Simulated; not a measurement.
# Lu2Ga2Se4, PBE: a self-consistent calculation at fixed positions

Program: an electronic-structure code (development build), plane waves with its own PAW datasets. The cell is a known structure type with other elements put in, at an estimated volume. It was generated, and needn't be a real material.

## Input

Lengths are in Å, energies in eV and positions fractional. Keys for the starting density, mixing and convergence are left out.

```yaml
crystal:
  lattice:
    - [0.0, 0.0, 6.251298]
    - [3.922526, -3.922526, 3.125649]
    - [3.922526, 3.922526, -3.125649]
  atoms:
    - { symbol: Lu, position: [0.25, 0.0, 0.0] }
    - { symbol: Lu, position: [0.75, 0.0, 0.0] }
    - { symbol: Ga, position: [0.75, 0.5, 0.5] }
    - { symbol: Ga, position: [0.25, 0.5, 0.5] }
    - { symbol: Se, position: [0.657, 0.5, 0.814] }
    - { symbol: Se, position: [0.157, 0.186, 0.5] }
    - { symbol: Se, position: [0.343, 0.5, 0.186] }
    - { symbol: Se, position: [0.843, 0.814, 0.5] }
kpoints:
  mp_grid: { grid: [4, 3, 3], shift: [0.0, 0.5, 0.5] }
magnetization:
  spin_polarized: false
scf:
  occupations: { method: fermi_dirac }
  lower_state_search: "off"
hamiltonian:
  pseudopotentials: { kind: paw }
  xc: pbe
basis:
  ecutwfc: 420
```

## Result

- Free energy: -58910.0143 eV per cell, -7363.7518 eV per atom (its zero depends on the PAW datasets)
- Energy extrapolated to zero smearing: -58909.9184 eV per cell
- Valence electrons: 140
- k-points at the start of the run: 14
- Spin: not polarised

Electrons near each atom are the smooth valence density's integral over a sphere (radii in Å: Lu 1.40, Ga 1.40, Se 1.40). The spheres may overlap, only waves up to 11 Å⁻¹ are summed, and the values aren't ionic charges.

| Atom | Electrons |
|---|---|
| Lu 1 | 22.73 |
| Lu 2 | 22.73 |
| Ga 3 | 12.46 |
| Ga 4 | 12.46 |
| Se 5 | 15.13 |
| Se 6 | 15.13 |
| Se 7 | 15.13 |
| Se 8 | 15.13 |

Long-wave Fourier components of the smooth valence density, as its integral over the cell times exp(-iG·r), in electrons:

| h k l | d, Å | Re | Im |
|---|---|---|---|
| 0 0 1 | 5.547 | 3.72 | 0.00 |
| 0 1 0 | 5.547 | 3.72 | 0.00 |
| 0 1 1 | 3.922 | 39.9 | 0.00 |
| 0 1 -1 | 3.922 | 39.9 | 0.00 |
| 2 1 -1 | 3.126 | -8.29 | 0.00 |
| 1 0 -2 | 3.059 | 33.9 | 0.00 |
| 1 1 -2 | 3.059 | -33.9 | 0.00 |
| 1 0 1 | 3.059 | -33.9 | 0.00 |
| 1 1 1 | 3.059 | 33.9 | 0.00 |
| 1 2 0 | 3.059 | -33.9 | 0.00 |
| 1 2 -1 | 3.059 | 33.9 | 0.00 |
| 1 -1 0 | 3.059 | 33.9 | 0.00 |
| 1 -1 -1 | 3.059 | -33.9 | 0.00 |
| 0 0 2 | 2.774 | 56.6 | 0.00 |

This state isn't known to be the ground state.
